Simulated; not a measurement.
# Cl4Be2, PBE: a self-consistent calculation at fixed positions

Program: an electronic-structure code (development build), plane waves with its own PAW datasets. The cell is a known structure type with other elements put in, then strained and with its atoms displaced. It was generated, and needn't be a real material.

## Input

Lengths are in Å, energies in eV and positions fractional. Keys for the starting density, mixing and convergence are left out.

```yaml
crystal:
  lattice:
    - [0.017533, -0.048584, 5.186553]
    - [5.189037, -0.011971, 0.017616]
    - [2.574568, 4.872125, -2.630068]
  atoms:
    - { symbol: Cl, position: [0.158749, 0.121207, 0.252772] }
    - { symbol: Cl, position: [0.910363, 0.899628, 0.781059] }
    - { symbol: Cl, position: [0.398685, 0.349066, 0.787034] }
    - { symbol: Cl, position: [0.618389, 0.642505, 0.241304] }
    - { symbol: Be, position: [0.261147, 0.988595, 0.995329] }
    - { symbol: Be, position: [0.758773, 0.983575, 0.014761] }
kpoints:
  mp_grid: { grid: [4, 4, 4], shift: [0.5, 0.0, 0.5] }
magnetization:
  spin_polarized: false
scf:
  occupations: { method: fermi_dirac }
  lower_state_search: "off"
hamiltonian:
  pseudopotentials: { kind: paw }
  xc: pbe
basis:
  ecutwfc: 420
```

## Result

- Free energy: -4511.4603 eV per cell, -751.9101 eV per atom (its zero depends on the PAW datasets)
- Energy extrapolated to zero smearing: -4511.4603 eV per cell
- Valence electrons: 32
- k-points at the start of the run: 32
- Spin: not polarised

Electrons near each atom are the smooth valence density's integral over a sphere (radii in Å: Cl 1.28, Be 1.31). The spheres may overlap, only waves up to 11 Å⁻¹ are summed, and the values aren't ionic charges.

| Atom | Electrons |
|---|---|
| Cl 1 | 6.21 |
| Cl 2 | 6.32 |
| Cl 3 | 6.25 |
| Cl 4 | 6.27 |
| Be 5 | 2.49 |
| Be 6 | 2.06 |

Long-wave Fourier components of the smooth valence density, as its integral over the cell times exp(-iG·r), in electrons:

| h k l | d, Å | Re | Im |
|---|---|---|---|
| 0 0 1 | 4.853 | 4.74 | -0.36 |
| 1 0 -1 | 4.610 | 0.09 | -1.15 |
| 0 1 0 | 4.585 | 3.74 | -0.57 |
| 0 1 1 | 4.567 | 3.47 | 0.60 |
| 1 0 0 | 4.539 | -0.80 | -1.24 |
| 1 1 0 | 3.680 | 0.39 | -0.30 |
| 1 -1 -1 | 3.656 | 0.64 | -0.10 |
| 1 1 -1 | 2.956 | 13.4 | -0.83 |
| 1 -1 -2 | 2.934 | -13.4 | -1.09 |
| 1 1 1 | 2.909 | -12.7 | 3.27 |
| 1 -1 0 | 2.906 | 13.1 | -1.57 |
| 1 0 -2 | 2.768 | -0.24 | 0.33 |
| 0 1 -1 | 2.751 | -0.44 | -0.37 |
| 0 1 2 | 2.740 | 0.32 | 0.85 |

This state isn't known to be the ground state.
